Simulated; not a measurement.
# Ni2O2K, r2SCANh: a self-consistent calculation at fixed positions

Program: an electronic-structure code (development build), plane waves with its own PAW datasets. The cell is a crystal's, with a point defect. It was generated, and needn't be a real material.

## Input

Lengths are in Å, energies in eV and positions fractional. Keys for the starting density, mixing and convergence are left out.

```yaml
crystal:
  lattice:
    - [3.674908, -0.102241, -0.033852]
    - [-0.102241, 3.686585, 0.080182]
    - [-0.075905, 0.179792, 8.155548]
  atoms:
    - { symbol: Ni, position: [0.015491, 0.433113, 0.136795], spin: -2.0 }
    - { symbol: Ni, position: [0.503716, 0.989291, 0.850427], spin: 2.0 }
    - { symbol: O, position: [0.056139, 0.020537, 0.990651] }
    - { symbol: O, position: [0.547296, 0.5234, 0.969671] }
    - { symbol: K, position: [0.023587, 0.472729, 0.636513] }
kpoints:
  mp_grid: { grid: [3, 3, 1], shift: [0, 0, 0] }
magnetization:
  spin_polarized: true
scf:
  occupations: { method: fermi_dirac }
hamiltonian:
  pseudopotentials: { kind: paw }
  xc: r2scanh
basis:
  ecutwfc: 500
```

## Result

The hybrid ran on the mesh above. Its free energy and density were then corrected to a 5×5×3 mesh, by adding the change that an r2SCAN run showed between the two meshes.

- Free energy: -14361.8404 eV per cell, -2872.3681 eV per atom (its zero depends on the PAW datasets)
- Valence electrons: 57
- k-points at the start of the run: 5
- Spin: collinear
- Total spin moment of the cell: about 0.3 μB

Electrons near each atom are the smooth valence density's integral over a sphere (radii in Å: Ni 1.38, O 0.95, K 1.40). The spheres may overlap, only waves up to 11 Å⁻¹ are summed, and the values aren't ionic charges. The spin moments are the program's own, from other spheres that don't overlap.

| Atom | Electrons | Spin moment, μB |
|---|---|---|
| Ni 1 | 16.88 | -1.59 |
| Ni 2 | 17.30 | 1.51 |
| O 3 | 5.56 | 0.21 |
| O 4 | 5.55 | 0.01 |
| K 5 | 7.87 | 0.00 |

Long-wave Fourier components of the smooth valence density, as its integral over the cell times exp(-iG·r), in electrons:

| h k l | d, Å | Re | Im |
|---|---|---|---|
| 0 0 1 | 8.149 | 27.7 | 8.41 |
| 0 0 2 | 4.074 | 2.32 | -4.10 |
| 0 1 0 | 3.680 | -4.48 | -5.86 |
| 1 0 0 | 3.670 | 5.53 | -2.21 |
| 0 1 1 | 3.409 | -0.96 | 13.9 |
| 1 0 -1 | 3.368 | -1.85 | 18.1 |
| 1 0 1 | 3.326 | -3.55 | -18.9 |
| 0 1 -1 | 3.301 | 7.87 | -18.7 |
| 0 1 2 | 2.791 | -8.30 | 28.1 |
| 1 0 -2 | 2.750 | 4.17 | 30.4 |
| 0 0 3 | 2.716 | -11.5 | 2.59 |
| 1 0 2 | 2.705 | -0.83 | -30.3 |
| 0 1 -2 | 2.674 | 5.53 | -26.1 |
| 1 -1 0 | 2.673 | -19.9 | 7.33 |

This state isn't known to be the ground state.
